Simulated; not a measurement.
# Te4Se2La2, r2SCAN: a self-consistent calculation at fixed positions

Program: an electronic-structure code (development build), plane waves with its own PAW datasets. The cell is strained, with displaced atoms. It was generated, and needn't be a real material.

## Input

Lengths are in Å, energies in eV and positions fractional. Keys for the starting density, mixing and convergence are left out.

```yaml
crystal:
  lattice:
    - [4.17977, 0.076626, -0.085473]
    - [1.863324, -12.138854, -0.508532]
    - [0.085711, -0.157977, -4.526646]
  atoms:
    - { symbol: Te, position: [0.935409, 0.136002, 0.708985] }
    - { symbol: Te, position: [0.102103, 0.852669, 0.276131] }
    - { symbol: Te, position: [0.586019, 0.844526, 0.721787] }
    - { symbol: Te, position: [0.406728, 0.129848, 0.27095] }
    - { symbol: Se, position: [0.350169, 0.403219, 0.754358] }
    - { symbol: Se, position: [0.704426, 0.591973, 0.282039] }
    - { symbol: La, position: [0.173562, 0.634255, 0.770547] }
    - { symbol: La, position: [0.803711, 0.348803, 0.263338] }
kpoints:
  mp_grid: { grid: [4, 2, 4], shift: [0.5, 0.5, 0.0] }
magnetization:
  spin_polarized: false
scf:
  occupations: { method: fermi_dirac }
  lower_state_search: "off"
hamiltonian:
  pseudopotentials: { kind: paw }
  xc: r2scan
basis:
  ecutwfc: 500
```

## Result

- Free energy: -51475.0313 eV per cell, -6434.3789 eV per atom (its zero depends on the PAW datasets)
- Energy extrapolated to zero smearing: -51474.9942 eV per cell
- Valence electrons: 118
- k-points at the start of the run: 16
- Spin: not polarised

Electrons near each atom are the smooth valence density's integral over a sphere (radii in Å: Te 1.40, Se 1.40, La 1.40). The spheres may overlap, only waves up to 11 Å⁻¹ are summed, and the values aren't ionic charges.

| Atom | Electrons |
|---|---|
| Te 1 | 14.10 |
| Te 2 | 14.07 |
| Te 3 | 14.10 |
| Te 4 | 14.10 |
| Se 5 | 15.19 |
| Se 6 | 15.16 |
| La 7 | 8.18 |
| La 8 | 8.15 |

Long-wave Fourier components of the smooth valence density, as the integral over the cell of the density times exp(-iG·r), in electrons:

| h k l | d, Å | Re | Im |
|---|---|---|---|
| 0 1 0 | 12.147 | -0.05 | 1.18 |
| 0 2 0 | 6.073 | -4.40 | -1.44 |
| 0 0 1 | 4.514 | -10.9 | -0.07 |
| 0 1 1 | 4.338 | 0.73 | -1.99 |
| 1 0 0 | 4.142 | -6.14 | -0.51 |
| 0 1 -1 | 4.133 | -8.33 | 1.02 |
| 1 1 0 | 4.088 | 1.96 | -2.80 |
| 0 3 0 | 4.049 | -24.8 | -5.18 |
| 1 -1 0 | 3.771 | 11.6 | -4.61 |
| 0 2 1 | 3.759 | -11.4 | 0.85 |
| 1 2 0 | 3.653 | 5.48 | -5.79 |
| 0 2 -1 | 3.501 | 13.3 | 3.48 |
| 1 -2 0 | 3.229 | -14.4 | 4.95 |
| 0 3 1 | 3.132 | 24.7 | -1.29 |

This state isn't known to be the ground state.
